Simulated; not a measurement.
# HF3V, PBE +U with spin-orbit coupling: a self-consistent calculation at fixed positions

Program: an electronic-structure code (development build), plane waves with its own PAW datasets. The cell is a known structure type with other elements put in, at an estimated volume. It was generated, and needn't be a real material.

## Input

Lengths are in Å, energies in eV and positions fractional. Keys for the starting density, mixing and convergence are left out.

```yaml
crystal:
  lattice:
    - [3.477859, 0.0, 0.0]
    - [0.0, 3.477859, 0.0]
    - [0.0, 0.0, 3.477859]
  atoms:
    - { symbol: H, position: [0.0, 0.0, 0.0] }
    - { symbol: F, position: [0.5, 0.5, 0.0] }
    - { symbol: F, position: [0.0, 0.5, 0.5] }
    - { symbol: F, position: [0.5, 0.0, 0.5] }
    - { symbol: V, position: [0.5, 0.5, 0.5], spin: 2, spin_axis: [-0.41692, 0.43825, 0.79632] }
kpoints:
  mp_grid: { grid: [5, 5, 5], shift: [0.0, 0.0, 0.0] }
magnetization:
  noncollinear: true
  spin_orbit: true
scf:
  occupations: { method: gaussian, width: 0.1795 }
hamiltonian:
  pseudopotentials: { kind: paw_fr }
  xc: pbe
  hubbard:
    projectors: all-electron-ortho-atomic
    sites: [{ species: V, l: d, u_eff: 5.36 }]
basis:
  ecutwfc: 420
```

## Result

- Free energy: -5347.6587 eV per cell, -1069.5317 eV per atom (its zero depends on the PAW datasets)
- Energy extrapolated to zero smearing: -5347.6587 eV per cell
- Valence electrons: 35
- k-points at the start of the run: 63
- Spin: spinor wavefunctions
- Total spin moment of the cell: about (-1.3, 1.5, 2.2) μB

Electrons near each atom are the smooth valence density's integral over a sphere (radii in Å: H 0.66, F 0.96, V 1.40). The spheres may overlap, only waves up to 11 Å⁻¹ are summed, and the values aren't ionic charges. The spin moments are the program's own, under a smooth weight round each atom that overlaps its neighbours', so an atom can show some of a neighbour's spin and they needn't add up to the total.

| Atom | Electrons | Spin moment (x, y, z), μB |
|---|---|---|
| H 1 | 0.49 | -0.33, 0.39, 0.59 |
| F 2 | 6.97 | -0.20, 0.24, 0.36 |
| F 3 | 6.97 | -0.21, 0.24, 0.36 |
| F 4 | 6.97 | -0.21, 0.24, 0.36 |
| V 5 | 15.84 | -0.74, 0.85, 1.27 |

Eigenvalues of the Hubbard occupation matrices (spin and orbital together):

- V 5 3d: 0.09 0.09 0.10 0.12 0.20 0.20 0.22 0.22 0.99 0.99

Long-wave Fourier components of the smooth valence density, as its integral over the cell times exp(-iG·r), in electrons:

| h k l | d, Å | Re | Im |
|---|---|---|---|
| 0 0 1 | 3.478 | -14.2 | 0.00 |
| 0 1 0 | 3.478 | -14.2 | 0.00 |
| 1 0 0 | 3.478 | -14.2 | 0.00 |
| 0 1 1 | 2.459 | 2.65 | 0.00 |
| 0 1 -1 | 2.459 | 2.80 | 0.00 |
| 1 0 1 | 2.459 | 2.80 | 0.00 |
| 1 0 -1 | 2.459 | 2.65 | 0.00 |
| 1 1 0 | 2.459 | 2.65 | 0.00 |
| 1 -1 0 | 2.459 | 2.80 | 0.00 |
| 1 1 1 | 2.008 | 6.75 | 0.00 |
| 1 1 -1 | 2.008 | 6.75 | 0.00 |
| 1 -1 1 | 2.008 | 6.64 | 0.00 |
| 1 -1 -1 | 2.008 | 6.75 | 0.00 |
| 0 0 2 | 1.739 | 15.4 | 0.00 |

This state isn't known to be the ground state.
